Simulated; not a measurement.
# Ta5Sb4, PBE: a self-consistent calculation at fixed positions

Program: an electronic-structure code (development build), plane waves with its own PAW datasets. The cell is disordered. It was generated, and needn't be a real material.

## Input

Lengths are in Å, energies in eV and positions fractional. Keys for the starting density, mixing and convergence are left out.

```yaml
crystal:
  lattice:
    - [5.392165, 0.182757, 0.285436]
    - [1.155885, 5.739581, -1.778013]
    - [0.889943, 0.884279, 6.281762]
  atoms:
    - { symbol: Ta, position: [0.448941, 0.271465, 0.133563] }
    - { symbol: Ta, position: [0.577227, 0.826502, 0.672244] }
    - { symbol: Ta, position: [0.292746, 0.487988, 0.790702] }
    - { symbol: Ta, position: [0.441667, 0.783777, 0.13396] }
    - { symbol: Ta, position: [0.158803, 0.118807, 0.527352] }
    - { symbol: Sb, position: [0.934251, 0.901182, 0.966809] }
    - { symbol: Sb, position: [0.071107, 0.589834, 0.450765] }
    - { symbol: Sb, position: [0.888983, 0.45367, 0.121641] }
    - { symbol: Sb, position: [0.668532, 0.178028, 0.466283] }
kpoints:
  mp_grid: { grid: [4, 3, 3], shift: [0.5, 0.0, 0.5] }
magnetization:
  spin_polarized: false
scf:
  occupations: { method: fermi_dirac }
  lower_state_search: "off"
hamiltonian:
  pseudopotentials: { kind: paw }
  xc: pbe
basis:
  ecutwfc: 420
```

## Result

- Free energy: -75593.6693 eV per cell, -8399.2966 eV per atom (its zero depends on the PAW datasets)
- Energy extrapolated to zero smearing: -75593.5494 eV per cell
- Valence electrons: 125
- k-points at the start of the run: 18
- Spin: not polarised

Electrons near each atom are the smooth valence density's integral over a sphere (radii in Å: Ta 1.40, Sb 1.40). The spheres may overlap, only waves up to 11 Å⁻¹ are summed, and the values aren't ionic charges.

| Atom | Electrons |
|---|---|
| Ta 1 | 11.21 |
| Ta 2 | 11.09 |
| Ta 3 | 11.31 |
| Ta 4 | 11.10 |
| Ta 5 | 11.14 |
| Sb 6 | 13.21 |
| Sb 7 | 13.43 |
| Sb 8 | 13.37 |
| Sb 9 | 13.46 |

Long-wave Fourier components of the smooth valence density, as its integral over the cell times exp(-iG·r), in electrons:

| h k l | d, Å | Re | Im |
|---|---|---|---|
| 0 0 1 | 6.184 | -1.51 | -7.12 |
| 0 1 0 | 5.895 | -4.11 | 0.35 |
| 1 0 0 | 5.149 | 0.30 | -2.28 |
| 0 1 -1 | 4.701 | 4.51 | 3.85 |
| 1 0 1 | 4.493 | 5.09 | 2.30 |
| 1 1 0 | 4.432 | -7.71 | 14.0 |
| 0 1 1 | 3.935 | -13.5 | 16.2 |
| 1 1 1 | 3.717 | -0.35 | -1.21 |
| 1 0 -1 | 3.576 | -5.98 | 5.19 |
| 1 1 -1 | 3.498 | 10.5 | -3.35 |
| 1 -1 0 | 3.490 | -9.97 | 4.73 |
| 1 -1 1 | 3.446 | -1.61 | 14.4 |
| 0 0 2 | 3.092 | 19.6 | -14.3 |
| 1 0 2 | 2.967 | 22.2 | 20.7 |

This state isn't known to be the ground state.
